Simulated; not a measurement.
# Cu2Ge2, a composed functional: a self-consistent calculation at fixed positions

Program: an electronic-structure code (development build), plane waves with its own PAW datasets. The cell is a known structure type with other elements put in, then strained and with its atoms displaced. It was generated, and needn't be a real material.

## Input

Lengths are in Å, energies in eV and positions fractional. Keys for the starting density, mixing and convergence are left out.

```yaml
crystal:
  lattice:
    - [1.920367, 3.233296, -0.019027]
    - [-1.832006, 3.182281, -0.000916]
    - [-0.023997, -0.015255, 4.838816]
  atoms:
    - { symbol: Cu, position: [0.037222, 0.871874, 0.023269] }
    - { symbol: Cu, position: [0.038505, 0.913991, 0.473145] }
    - { symbol: Ge, position: [0.301896, 0.310709, 0.231236] }
    - { symbol: Ge, position: [0.684505, 0.629553, 0.694465] }
kpoints:
  mp_grid: { grid: [6, 6, 4], shift: [0.5, 0.0, 0.5] }
magnetization:
  spin_polarized: false
scf:
  occupations: { method: fermi_dirac }
  lower_state_search: "off"
hamiltonian:
  pseudopotentials: { kind: paw }
  xc:
    exchange: { pbe: { weight: 1.0, kappa: 0.839, mu: 0.1799 } }
    correlation: pbe
basis:
  ecutwfc: 420
```

## Result

- Free energy: -21768.3856 eV per cell, -5442.0964 eV per atom (its zero depends on the PAW datasets)
- Energy extrapolated to zero smearing: -21768.3648 eV per cell
- Valence electrons: 66
- k-points at the start of the run: 72
- Spin: not polarised

Electrons near each atom are the smooth valence density's integral over a sphere (radii in Å: Cu 1.40, Ge 1.40). The spheres may overlap, only waves up to 11 Å⁻¹ are summed, and the values aren't ionic charges.

| Atom | Electrons |
|---|---|
| Cu 1 | 19.23 |
| Cu 2 | 19.28 |
| Ge 3 | 13.45 |
| Ge 4 | 13.02 |

Long-wave Fourier components of the smooth valence density, as its integral over the cell times exp(-iG·r), in electrons:

| h k l | d, Å | Re | Im |
|---|---|---|---|
| 0 0 1 | 4.839 | -2.59 | -5.97 |
| 1 0 0 | 3.277 | 22.1 | -7.47 |
| 1 1 0 | 3.207 | 15.4 | 9.83 |
| 0 1 0 | 3.200 | 12.6 | 16.5 |
| 1 0 -1 | 2.728 | 18.4 | 1.00 |
| 1 0 1 | 2.699 | -16.3 | -8.51 |
| 1 1 -1 | 2.681 | -16.5 | 7.35 |
| 0 1 1 | 2.676 | -12.2 | -6.21 |
| 1 1 1 | 2.666 | 14.2 | 6.44 |
| 0 1 -1 | 2.663 | 11.2 | 5.45 |
| 0 0 2 | 2.419 | 9.97 | -6.88 |
| 1 0 -2 | 1.957 | 22.2 | -6.21 |
| 1 1 -2 | 1.937 | 28.6 | 5.45 |
| 1 0 2 | 1.936 | 27.4 | -0.59 |

This state isn't known to be the ground state.
